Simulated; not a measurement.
# C2B4Li4P, PBE: a self-consistent calculation at fixed positions

Program: an electronic-structure code (development build), plane waves with its own PAW datasets. The cell is a crystal's, with a point defect. It was generated, and needn't be a real material.

## Input

Lengths are in Å, energies in eV and positions fractional. Keys for the starting density, mixing and convergence are left out.

```yaml
crystal:
  lattice:
    - [4.596559, 0.030222, 0.105965]
    - [0.030222, 4.585403, 0.0582]
    - [0.181917, 0.099916, 7.598413]
  atoms:
    - { symbol: C, position: [0.971769, 0.506248, 0.218637] }
    - { symbol: C, position: [0.491518, 0.013562, 0.77207] }
    - { symbol: B, position: [0.244197, 0.520621, 0.050562] }
    - { symbol: B, position: [0.504825, 0.742993, 0.946966] }
    - { symbol: B, position: [0.754739, 0.499928, 0.038427] }
    - { symbol: B, position: [0.486231, 0.237084, 0.933365] }
    - { symbol: Li, position: [0.002627, 0.970807, 0.490413] }
    - { symbol: Li, position: [0.507469, 0.48844, 0.496105] }
    - { symbol: Li, position: [0.509218, 0.977443, 0.208986] }
    - { symbol: Li, position: [0.999632, 0.500127, 0.799199] }
    - { symbol: P, position: [0.010432, 0.937305, 0.014606] }
kpoints:
  mp_grid: { grid: [4, 4, 3], shift: [0.5, 0.5, 0.5] }
magnetization:
  spin_polarized: false
scf:
  occupations: { method: fermi_dirac }
  lower_state_search: "off"
hamiltonian:
  pseudopotentials: { kind: paw }
  xc: pbe
basis:
  ecutwfc: 420
```

## Result

- Free energy: -2691.3814 eV per cell, -244.6710 eV per atom (its zero depends on the PAW datasets)
- Energy extrapolated to zero smearing: -2691.3171 eV per cell
- Valence electrons: 37
- k-points at the start of the run: 24
- Spin: not polarised

Electrons near each atom are the smooth valence density's integral over a sphere (radii in Å: C 1.06, B 1.15, Li 1.40, P 1.39). The spheres may overlap, only waves up to 11 Å⁻¹ are summed, and the values aren't ionic charges.

| Atom | Electrons |
|---|---|
| C 1 | 3.52 |
| C 2 | 3.57 |
| B 3 | 3.03 |
| B 4 | 3.02 |
| B 5 | 2.99 |
| B 6 | 2.94 |
| Li 7 | 2.32 |
| Li 8 | 2.27 |
| Li 9 | 2.67 |
| Li 10 | 2.81 |
| P 11 | 4.29 |

Long-wave Fourier components of the smooth valence density, as its integral over the cell times exp(-iG·r), in electrons:

| h k l | d, Å | Re | Im |
|---|---|---|---|
| 0 0 1 | 7.590 | 11.8 | -0.11 |
| 1 0 0 | 4.592 | -0.87 | 0.33 |
| 0 1 0 | 4.584 | -1.20 | 1.92 |
| 1 0 1 | 4.013 | 0.25 | -3.87 |
| 0 1 1 | 3.969 | -0.40 | 3.91 |
| 0 1 -1 | 3.881 | -2.37 | -1.51 |
| 1 0 -1 | 3.850 | -1.15 | 3.31 |
| 0 0 2 | 3.795 | 3.28 | 0.28 |
| 1 1 0 | 3.264 | -3.41 | 0.54 |
| 1 -1 0 | 3.225 | -3.43 | -2.02 |
| 1 1 1 | 3.056 | -4.23 | -0.42 |
| 1 0 2 | 2.995 | -0.03 | -1.50 |
| 1 -1 1 | 2.984 | -3.55 | -0.46 |
| 0 1 2 | 2.961 | -0.45 | 1.39 |

This state isn't known to be the ground state.
